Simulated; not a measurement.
# Tl3Er3Pd3, PBE: a self-consistent calculation at fixed positions

Program: an electronic-structure code (development build), plane waves with its own PAW datasets. The cell is strained, with displaced atoms. It was generated, and needn't be a real material.

## Input

Lengths are in Å, energies in eV and positions fractional. Keys for the starting density, mixing and convergence are left out.

```yaml
crystal:
  lattice:
    - [7.523133, -0.005425, -0.032175]
    - [-3.766265, 6.518118, 0.024748]
    - [-0.015425, 0.004795, 3.675062]
  atoms:
    - { symbol: Tl, position: [0.255411, 0.012111, 0.998914] }
    - { symbol: Tl, position: [0.75555, 0.757704, 0.995936] }
    - { symbol: Tl, position: [0.996537, 0.238006, 0.000394] }
    - { symbol: Er, position: [0.593239, 0.001813, 0.492547] }
    - { symbol: Er, position: [0.417707, 0.41889, 0.486477] }
    - { symbol: Er, position: [0.994941, 0.58476, 0.498151] }
    - { symbol: Pd, position: [0.331584, 0.667895, 0.004643] }
    - { symbol: Pd, position: [0.662285, 0.331426, 0.991995] }
    - { symbol: Pd, position: [0.997825, 0.998281, 0.501522] }
kpoints:
  mp_grid: { grid: [3, 3, 5], shift: [0.0, 0.5, 0.5] }
magnetization:
  spin_polarized: false
scf:
  occupations: { method: fermi_dirac }
  lower_state_search: "off"
hamiltonian:
  pseudopotentials: { kind: paw }
  xc: pbe
basis:
  ecutwfc: 420
```

## Result

- Free energy: -91513.2424 eV per cell, -10168.1380 eV per atom (its zero depends on the PAW datasets)
- Energy extrapolated to zero smearing: -91512.4054 eV per cell
- Valence electrons: 159
- k-points at the start of the run: 23
- Spin: not polarised

Electrons near each atom are the smooth valence density's integral over a sphere (radii in Å: Tl 1.40, Er 1.40, Pd 1.40). The spheres may overlap, only waves up to 11 Å⁻¹ are summed, and the values aren't ionic charges.

| Atom | Electrons |
|---|---|
| Tl 1 | 11.57 |
| Tl 2 | 11.61 |
| Tl 3 | 11.60 |
| Er 4 | 20.10 |
| Er 5 | 20.10 |
| Er 6 | 20.08 |
| Pd 7 | 17.40 |
| Pd 8 | 17.44 |
| Pd 9 | 17.76 |

Long-wave Fourier components of the smooth valence density, as its integral over the cell times exp(-iG·r), in electrons:

| h k l | d, Å | Re | Im |
|---|---|---|---|
| 1 -1 0 | 6.519 | -1.35 | 0.23 |
| 0 1 0 | 6.515 | -1.74 | -0.52 |
| 1 0 0 | 6.511 | -2.97 | 1.93 |
| 1 -2 0 | 3.764 | 12.8 | 15.9 |
| 2 -1 0 | 3.761 | 11.2 | -14.5 |
| 1 1 0 | 3.759 | 12.5 | 16.0 |
| 0 0 1 | 3.675 | -10.4 | -1.69 |
| 2 -2 0 | 3.260 | 20.7 | 0.11 |
| 0 2 0 | 3.258 | 22.8 | -2.03 |
| 2 0 0 | 3.256 | 21.9 | 1.27 |
| 1 -1 -1 | 3.213 | -7.32 | -0.03 |
| 1 0 -1 | 3.209 | -5.54 | -3.15 |
| 0 1 1 | 3.204 | -4.89 | -0.24 |
| 0 1 -1 | 3.197 | -5.08 | -1.47 |

This state isn't known to be the ground state.
